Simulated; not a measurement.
# ONH, a composed functional: a self-consistent calculation at fixed positions

Program: an electronic-structure code (development build), plane waves with its own PAW datasets. The system is an isolated atom, molecule or cluster in a periodic box.

## Input

Lengths are in Å, energies in eV and positions fractional. Keys for the starting density, mixing and convergence are left out.

```yaml
crystal:
  lattice:
    - [11.634215, 0.0, 0.0]
    - [0.0, 10.329266, 0.0]
    - [0.0, 0.0, 10.588469]
  atoms:
    - { symbol: O, position: [0.575247776, 0.521586657, 0.466701918] }
    - { symbol: "N", position: [0.486576103, 0.506134947, 0.533298082] }
    - { symbol: H, position: [0.424752224, 0.478413343, 0.486099355] }
kpoints:
  mp_grid: { grid: [1, 1, 1], shift: [0, 0, 0] }
magnetization:
  spin_polarized: false
scf:
  occupations: { method: gaussian, width: 0.1189 }
hamiltonian:
  pseudopotentials: { kind: paw }
  xc:
    exchange: pbe
    correlation: pbe
    exx: { coeff: 0.318, omega: 0.179 }
basis:
  ecutwfc: 420
```

## Result

- Free energy: -962.6971 eV per cell, -320.8990 eV per atom (its zero depends on the PAW datasets)
- Valence electrons: 12
- k-points at the start of the run: 1
- Spin: not polarised

Electrons near each atom are the smooth valence density's integral over a sphere (radii in Å: O 0.95, N 1.02, H 0.66). The spheres may overlap, only waves up to 11 Å⁻¹ are summed, and the values aren't ionic charges.

| Atom | Electrons |
|---|---|
| O 1 | 5.82 |
| N 2 | 5.53 |
| H 3 | 1.18 |

Long-wave Fourier components of the smooth valence density, as its integral over the cell times exp(-iG·r), in electrons:

| h k l | d, Å | Re | Im |
|---|---|---|---|
| 1 0 0 | 11.634 | -10.9 | 1.99 |
| 0 0 1 | 10.588 | -11.3 | -0.23 |
| 0 1 0 | 10.329 | -11.5 | 0.91 |
| 1 0 1 | 7.831 | 10.9 | -1.79 |
| 1 0 -1 | 7.831 | 9.66 | -1.98 |
| 1 1 0 | 7.724 | 10.1 | -2.72 |
| 1 -1 0 | 7.724 | 10.9 | -1.11 |
| 0 1 1 | 7.394 | 11.0 | -0.64 |
| 0 1 -1 | 7.394 | 10.8 | -1.08 |
| 1 1 1 | 6.240 | -10.2 | 2.55 |
| 1 1 -1 | 6.240 | -8.84 | 2.58 |
| 1 -1 1 | 6.240 | -10.8 | 0.88 |
| 1 -1 -1 | 6.240 | -9.75 | 1.22 |
| 2 0 0 | 5.817 | 8.09 | -3.20 |

This state isn't known to be the ground state.
